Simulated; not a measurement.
# Mo3InB4, a composed functional: a self-consistent calculation at fixed positions

Program: an electronic-structure code (development build), plane waves with its own PAW datasets. The cell is disordered. It was generated, and needn't be a real material.

## Input

Lengths are in Å, energies in eV and positions fractional. Keys for the starting density, mixing and convergence are left out.

```yaml
crystal:
  lattice:
    - [3.64622, -0.87683, 0.34386]
    - [-0.236653, 4.333748, -0.656501]
    - [-0.066469, 0.394995, 6.314257]
  atoms:
    - { symbol: Mo, position: [0.754185, 0.819757, 0.388113] }
    - { symbol: Mo, position: [0.106706, 0.692456, 0.716625] }
    - { symbol: Mo, position: [0.391749, 0.243393, 0.529479] }
    - { symbol: In, position: [0.147899, 0.560025, 0.115698] }
    - { symbol: B, position: [0.334502, 0.100182, 0.961691] }
    - { symbol: B, position: [0.532263, 0.497397, 0.856888] }
    - { symbol: B, position: [0.62882, 0.186734, 0.193017] }
    - { symbol: B, position: [0.766824, 0.104139, 0.779701] }
kpoints:
  mp_grid: { grid: [5, 4, 3], shift: [0.5, 0.5, 0.0] }
magnetization:
  spin_polarized: false
scf:
  occupations: { method: fermi_dirac, width: 0.0248 }
  lower_state_search: "off"
hamiltonian:
  pseudopotentials: { kind: paw }
  xc:
    exchange: { pbe: { weight: 1.0, kappa: 1.085, mu: 0.1001 } }
    correlation: pbe
basis:
  ecutwfc: 420
```

## Result

- Free energy: -20715.0685 eV per cell, -2589.3836 eV per atom (its zero depends on the PAW datasets)
- Energy extrapolated to zero smearing: -20715.0627 eV per cell
- Valence electrons: 67
- k-points at the start of the run: 30
- Spin: not polarised

Electrons near each atom are the smooth valence density's integral over a sphere (radii in Å: Mo 1.40, In 1.40, B 1.15). The spheres may overlap, only waves up to 11 Å⁻¹ are summed, and the values aren't ionic charges.

| Atom | Electrons |
|---|---|
| Mo 1 | 12.80 |
| Mo 2 | 13.01 |
| Mo 3 | 12.92 |
| In 4 | 11.98 |
| B 5 | 2.95 |
| B 6 | 3.04 |
| B 7 | 2.82 |
| B 8 | 2.59 |

Long-wave Fourier components of the smooth valence density, as its integral over the cell times exp(-iG·r), in electrons:

| h k l | d, Å | Re | Im |
|---|---|---|---|
| 0 0 1 | 6.297 | -9.84 | 1.40 |
| 0 1 0 | 4.183 | -5.78 | 7.87 |
| 0 1 -1 | 3.604 | -8.44 | 2.14 |
| 1 0 0 | 3.594 | 1.88 | -7.42 |
| 0 1 1 | 3.376 | -7.08 | 1.03 |
| 1 -1 0 | 3.232 | -2.00 | -4.54 |
| 1 0 1 | 3.181 | 13.1 | -3.69 |
| 0 0 2 | 3.149 | 0.97 | -4.36 |
| 1 0 -1 | 3.066 | -0.25 | -6.65 |
| 1 -1 1 | 2.990 | -4.22 | 1.78 |
| 1 -1 -1 | 2.772 | -19.9 | 9.52 |
| 0 1 -2 | 2.606 | 5.61 | -18.6 |
| 0 1 2 | 2.434 | -1.17 | -0.43 |
| 1 0 2 | 2.420 | -21.1 | -5.86 |

This state isn't known to be the ground state.
